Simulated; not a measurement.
# ScRh3, a composed functional: a self-consistent calculation at fixed positions

Program: an electronic-structure code (development build), plane waves with its own PAW datasets. The cell matches entry 1538063 of the Crystallography Open Database, at 0.985 times its volume per atom.

## Input

Lengths are in Å, energies in eV and positions fractional. Keys for the starting density, mixing and convergence are left out.

```yaml
crystal:
  lattice:
    - [3.878337, 0.0, 0.0]
    - [0.0, 3.878337, 0.0]
    - [0.0, 0.0, 3.878337]
  atoms:
    - { symbol: Sc, position: [0.0, 0.0, 0.0] }
    - { symbol: Rh, position: [0.0, 0.5, 0.5] }
    - { symbol: Rh, position: [0.5, 0.0, 0.5] }
    - { symbol: Rh, position: [0.5, 0.5, 0.0] }
kpoints:
  mp_grid: { grid: [5, 5, 5], shift: [0.5, 0.5, 0.5] }
magnetization:
  spin_polarized: false
scf:
  occupations: { method: methfessel_paxton, width: 0.2085 }
  lower_state_search: "off"
hamiltonian:
  pseudopotentials: { kind: paw }
  xc: { exchange: r2scan, correlation: pbe }
basis:
  ecutwfc: 500
```

## Result

- Free energy: -21387.3019 eV per cell, -5346.8255 eV per atom (its zero depends on the PAW datasets)
- Energy extrapolated to zero smearing: -21387.3016 eV per cell
- Valence electrons: 62
- k-points at the start of the run: 10
- Spin: not polarised

Electrons near each atom are the smooth valence density's integral over a sphere (radii in Å: Sc 1.40, Rh 1.40). The spheres may overlap, only waves up to 11 Å⁻¹ are summed, and the values aren't ionic charges.

| Atom | Electrons |
|---|---|
| Sc 1 | 9.89 |
| Rh 2 | 16.45 |
| Rh 3 | 16.45 |
| Rh 4 | 16.45 |

Long-wave Fourier components of the smooth valence density, as its integral over the cell times exp(-iG·r), in electrons:

| h k l | d, Å | Re | Im |
|---|---|---|---|
| 0 0 1 | 3.878 | -5.13 | 0.00 |
| 0 1 0 | 3.878 | -5.13 | 0.00 |
| 1 0 0 | 3.878 | -5.13 | 0.00 |
| 0 1 1 | 2.742 | -4.08 | 0.00 |
| 0 1 -1 | 2.742 | -4.08 | 0.00 |
| 1 0 1 | 2.742 | -4.08 | 0.00 |
| 1 0 -1 | 2.742 | -4.08 | 0.00 |
| 1 1 0 | 2.742 | -4.08 | 0.00 |
| 1 -1 0 | 2.742 | -4.08 | 0.00 |
| 1 1 1 | 2.239 | 28.2 | 0.00 |
| 1 1 -1 | 2.239 | 28.2 | 0.00 |
| 1 -1 1 | 2.239 | 28.2 | 0.00 |
| 1 -1 -1 | 2.239 | 28.2 | 0.00 |
| 0 0 2 | 1.939 | 22.9 | 0.00 |

This state isn't known to be the ground state.
